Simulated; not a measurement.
# Cu4AgHo, r2SCAN: a self-consistent calculation at fixed positions

Program: an electronic-structure code (development build), plane waves with its own PAW datasets. The cell is a known structure type with other elements put in, at an estimated volume. It was generated, and needn't be a real material.

## Input

Lengths are in Å, energies in eV and positions fractional. Keys for the starting density, mixing and convergence are left out.

```yaml
crystal:
  lattice:
    - [0.0, 3.53606, 3.53606]
    - [3.53606, 0.0, 3.53606]
    - [3.53606, 3.53606, 0.0]
  atoms:
    - { symbol: Cu, position: [0.37423, 0.37423, 0.37423] }
    - { symbol: Cu, position: [0.87731, 0.37423, 0.37423] }
    - { symbol: Cu, position: [0.37423, 0.37423, 0.87731] }
    - { symbol: Cu, position: [0.37423, 0.87731, 0.37423] }
    - { symbol: Ag, position: [0.0, 0.0, 0.0] }
    - { symbol: Ho, position: [0.75, 0.75, 0.75] }
kpoints:
  mp_grid: { grid: [5, 5, 5], shift: [0.0, 0.0, 0.0] }
magnetization:
  spin_polarized: false
scf:
  occupations: { method: fermi_dirac }
  lower_state_search: "off"
hamiltonian:
  pseudopotentials: { kind: paw }
  xc: r2scan
basis:
  ecutwfc: 500
```

## Result

- Free energy: -45457.8061 eV per cell, -7576.3010 eV per atom (its zero depends on the PAW datasets)
- Energy extrapolated to zero smearing: -45457.5861 eV per cell
- Valence electrons: 116
- k-points at the start of the run: 10
- Spin: not polarised

Electrons near each atom are the smooth valence density's integral over a sphere (radii in Å: Cu 1.40, Ag 1.40, Ho 1.40). The spheres may overlap, only waves up to 11 Å⁻¹ are summed, and the values aren't ionic charges.

| Atom | Electrons |
|---|---|
| Cu 1 | 18.75 |
| Cu 2 | 18.75 |
| Cu 3 | 18.75 |
| Cu 4 | 18.75 |
| Ag 5 | 17.97 |
| Ho 6 | 18.85 |

Long-wave Fourier components of the smooth valence density, as its integral over the cell times exp(-iG·r), in electrons:

| h k l | d, Å | Re | Im |
|---|---|---|---|
| 0 1 0 | 4.083 | -7.68 | -7.30 |
| 1 0 0 | 4.083 | -7.68 | -7.30 |
| 1 1 1 | 4.083 | -7.68 | 7.30 |
| 0 0 1 | 4.083 | -7.68 | -7.30 |
| 1 1 0 | 3.536 | -1.53 | 0.00 |
| 0 1 1 | 3.536 | -1.53 | 0.00 |
| 1 0 1 | 3.536 | -1.53 | 0.00 |
| 1 -1 0 | 2.500 | 22.6 | 0.00 |
| 0 1 -1 | 2.500 | 22.6 | 0.00 |
| 1 0 -1 | 2.500 | 22.6 | 0.00 |
| 1 2 1 | 2.500 | 22.6 | 0.00 |
| 2 1 1 | 2.500 | 22.6 | 0.00 |
| 1 1 2 | 2.500 | 22.6 | 0.00 |
| 1 2 0 | 2.132 | 26.0 | -26.9 |

A later search on this cell and these settings reached a state 24 meV per atom lower, so the state above isn't the ground state.
